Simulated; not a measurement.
# Se4Eu4, r2SCAN: a self-consistent calculation at fixed positions

Program: an electronic-structure code (development build), plane waves with its own PAW datasets. The cell is strained, with displaced atoms. It was generated, and needn't be a real material.

## Input

Lengths are in Å, energies in eV and positions fractional. Keys for the starting density, mixing and convergence are left out.

```yaml
crystal:
  lattice:
    - [-2.932689, 6.078788, 3.065307]
    - [2.999142, -3.000138, 6.118555]
    - [3.046374, 3.086463, 0.019546]
  atoms:
    - { symbol: Se, position: [0.225273, 0.397747, 0.847311] }
    - { symbol: Se, position: [0.252369, 0.896214, 0.378075] }
    - { symbol: Se, position: [0.773376, 0.12378, 0.579672] }
    - { symbol: Se, position: [0.762471, 0.604606, 0.116594] }
    - { symbol: Eu, position: [0.99076, 0.996695, 0.035616] }
    - { symbol: Eu, position: [0.998014, 0.492219, 0.510084] }
    - { symbol: Eu, position: [0.498149, 0.734001, 0.769781] }
    - { symbol: Eu, position: [0.533327, 0.241561, 0.196126] }
kpoints:
  mp_grid: { grid: [3, 3, 5], shift: [0.0, 0.0, 0.0] }
magnetization:
  spin_polarized: false
scf:
  occupations: { method: fermi_dirac, width: 0.0309 }
  lower_state_search: standard
hamiltonian:
  pseudopotentials: { kind: paw }
  xc: r2scan
basis:
  ecutwfc: 500
```

## Result

- Free energy: -57020.3518 eV per cell, -7127.5440 eV per atom (its zero depends on the PAW datasets)
- Energy extrapolated to zero smearing: -57020.2986 eV per cell
- Valence electrons: 132
- k-points at the start of the run: 23
- Spin: not polarised

Electrons near each atom are the smooth valence density's integral over a sphere (radii in Å: Se 1.40, Eu 1.40). The spheres may overlap, only waves up to 11 Å⁻¹ are summed, and the values aren't ionic charges.

| Atom | Electrons |
|---|---|
| Se 1 | 15.17 |
| Se 2 | 15.13 |
| Se 3 | 15.23 |
| Se 4 | 15.18 |
| Eu 5 | 14.78 |
| Eu 6 | 14.79 |
| Eu 7 | 14.72 |
| Eu 8 | 14.72 |

Long-wave Fourier components of the smooth valence density, as the integral over the cell of the density times exp(-iG·r), in electrons:

| h k l | d, Å | Re | Im |
|---|---|---|---|
| 0 1 0 | 7.352 | -1.98 | -1.73 |
| 1 0 0 | 6.965 | 5.73 | 3.93 |
| 1 -1 0 | 5.508 | -5.13 | 2.43 |
| 1 1 0 | 4.700 | 3.55 | -3.18 |
| 1 0 1 | 4.159 | 1.32 | 0.98 |
| 0 0 1 | 4.122 | 1.61 | -2.18 |
| 1 -1 1 | 3.692 | -7.09 | -2.85 |
| 0 2 0 | 3.676 | 10.3 | -2.39 |
| 0 1 1 | 3.673 | -6.63 | -7.11 |
| 1 1 1 | 3.553 | -4.05 | -2.98 |
| 0 1 -1 | 3.522 | -4.30 | 10.8 |
| 1 -2 0 | 3.486 | -2.82 | -8.43 |
| 2 0 0 | 3.483 | -4.21 | -0.64 |
| 2 -1 0 | 3.359 | 5.88 | 3.88 |

This state isn't known to be the ground state. Spin polarisation was switched off, and a magnetic state may lie much lower.
